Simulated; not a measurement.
# RuBr2O2H4, PBE: a self-consistent calculation at fixed positions

Program: an electronic-structure code (development build), plane waves with its own PAW datasets. The cell is a known structure type with other elements put in, then strained and with its atoms displaced. It was generated, and needn't be a real material.

## Input

Lengths are in Å, energies in eV and positions fractional. Keys for the starting density, mixing and convergence are left out.

```yaml
crystal:
  lattice:
    - [3.613744, 3.973703, -0.021322]
    - [3.735516, -4.076976, 0.085711]
    - [0.449099, 0.03774, -3.742078]
  atoms:
    - { symbol: Ru, position: [0.999706, 0.99866, 0.014579] }
    - { symbol: Br, position: [0.222471, 0.245923, 0.447157] }
    - { symbol: Br, position: [0.754283, 0.76062, 0.57552] }
    - { symbol: O, position: [0.241185, 0.770513, 0.024911] }
    - { symbol: O, position: [0.758254, 0.233679, 0.00125] }
    - { symbol: H, position: [0.388096, 0.778392, 0.870309] }
    - { symbol: H, position: [0.221388, 0.599186, 0.139532] }
    - { symbol: H, position: [0.603169, 0.218706, 0.134007] }
    - { symbol: H, position: [0.784668, 0.40188, 0.859331] }
kpoints:
  mp_grid: { grid: [4, 4, 5], shift: [0.0, 0.5, 0.5] }
magnetization:
  spin_polarized: false
scf:
  occupations: { method: fermi_dirac }
  lower_state_search: "off"
hamiltonian:
  pseudopotentials: { kind: paw }
  xc: pbe
basis:
  ecutwfc: 420
```

## Result

- Free energy: -12643.0745 eV per cell, -1404.7861 eV per atom (its zero depends on the PAW datasets)
- Energy extrapolated to zero smearing: -12643.0393 eV per cell
- Valence electrons: 46
- k-points at the start of the run: 40
- Spin: not polarised

Electrons near each atom are the smooth valence density's integral over a sphere (radii in Å: Ru 1.40, Br 1.40, O 0.95, H 0.66). The spheres may overlap, only waves up to 11 Å⁻¹ are summed, and the values aren't ionic charges.

| Atom | Electrons |
|---|---|
| Ru 1 | 15.59 |
| Br 2 | 6.18 |
| Br 3 | 6.17 |
| O 4 | 6.11 |
| O 5 | 6.08 |
| H 6 | 1.16 |
| H 7 | 0.95 |
| H 8 | 1.17 |
| H 9 | 0.88 |

Long-wave Fourier components of the smooth valence density, as its integral over the cell times exp(-iG·r), in electrons:

| h k l | d, Å | Re | Im |
|---|---|---|---|
| 0 1 0 | 5.495 | 14.4 | 0.09 |
| 1 0 0 | 5.324 | 14.2 | 0.08 |
| 1 -1 0 | 4.023 | 8.25 | 0.55 |
| 0 0 1 | 3.745 | 15.6 | -1.36 |
| 1 1 0 | 3.651 | 14.6 | -0.40 |
| 1 0 1 | 3.214 | 6.15 | -0.90 |
| 0 1 1 | 3.195 | 8.43 | -0.74 |
| 0 1 -1 | 3.003 | 11.9 | 1.12 |
| 1 0 -1 | 2.932 | 12.1 | 1.16 |
| 1 -1 1 | 2.776 | -4.71 | -0.41 |
| 1 1 1 | 2.772 | 23.1 | -1.59 |
| 0 2 0 | 2.748 | -4.68 | 0.54 |
| 1 -1 -1 | 2.708 | -4.54 | -0.73 |
| 2 0 0 | 2.662 | -4.53 | -0.58 |

This state isn't known to be the ground state.
